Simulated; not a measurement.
# FRb, a composed functional: a self-consistent calculation at fixed positions

Program: an electronic-structure code (development build), plane waves with its own PAW datasets. The system is an isolated atom, molecule or cluster in a periodic box.

## Input

Lengths are in Å, energies in eV and positions fractional. Keys for the starting density, mixing and convergence are left out.

```yaml
crystal:
  lattice:
    - [12.382986, 0.0, 0.0]
    - [0.0, 12.501549, 0.0]
    - [0.0, 0.0, 9.355092]
  atoms:
    - { symbol: F, position: [0.09455, 0.162314, 0.896193] }
    - { symbol: Rb, position: [0.020858, 0.458479, 0.962635] }
kpoints:
  mp_grid: { grid: [1, 1, 1], shift: [0.0, 0.0, 0.0] }
magnetization:
  spin_polarized: false
scf:
  occupations: { method: fermi_dirac }
  lower_state_search: "off"
hamiltonian:
  pseudopotentials: { kind: paw }
  xc: { exchange: { slater: 0.68, pbe: 0.32 }, correlation: pbe }
basis:
  ecutwfc: 420
```

## Result

- Free energy: -3963.1203 eV per cell, -1981.5602 eV per atom (its zero depends on the PAW datasets)
- Energy extrapolated to zero smearing: -3963.0962 eV per cell
- Valence electrons: 16
- k-points at the start of the run: 1
- Spin: not polarised

Electrons near each atom are the smooth valence density's integral over a sphere (radii in Å: F 0.96, Rb 1.40). The spheres may overlap, only waves up to 11 Å⁻¹ are summed, and the values aren't ionic charges.

| Atom | Electrons |
|---|---|
| F 1 | 6.55 |
| Rb 2 | 7.40 |

Long-wave Fourier components of the smooth valence density, as its integral over the cell times exp(-iG·r), in electrons:

| h k l | d, Å | Re | Im |
|---|---|---|---|
| 0 1 0 | 12.502 | -3.57 | -8.56 |
| 1 0 0 | 12.383 | 14.1 | -5.30 |
| 0 0 1 | 9.355 | 13.4 | 6.33 |
| 1 1 0 | 8.798 | -7.80 | -8.44 |
| 1 -1 0 | 8.798 | -0.14 | 5.99 |
| 0 1 1 | 7.490 | 0.44 | -6.13 |
| 0 1 -1 | 7.490 | -8.05 | -7.50 |
| 1 0 1 | 7.464 | 14.6 | 1.19 |
| 1 0 -1 | 7.464 | 9.16 | -9.56 |
| 1 1 1 | 6.409 | -2.46 | -8.40 |
| 1 1 -1 | 6.409 | -11.6 | -4.77 |
| 1 -1 1 | 6.409 | -3.55 | 7.43 |
| 1 -1 -1 | 6.409 | 1.34 | 2.52 |
| 0 2 0 | 6.251 | 2.73 | -2.92 |

This state isn't known to be the ground state.
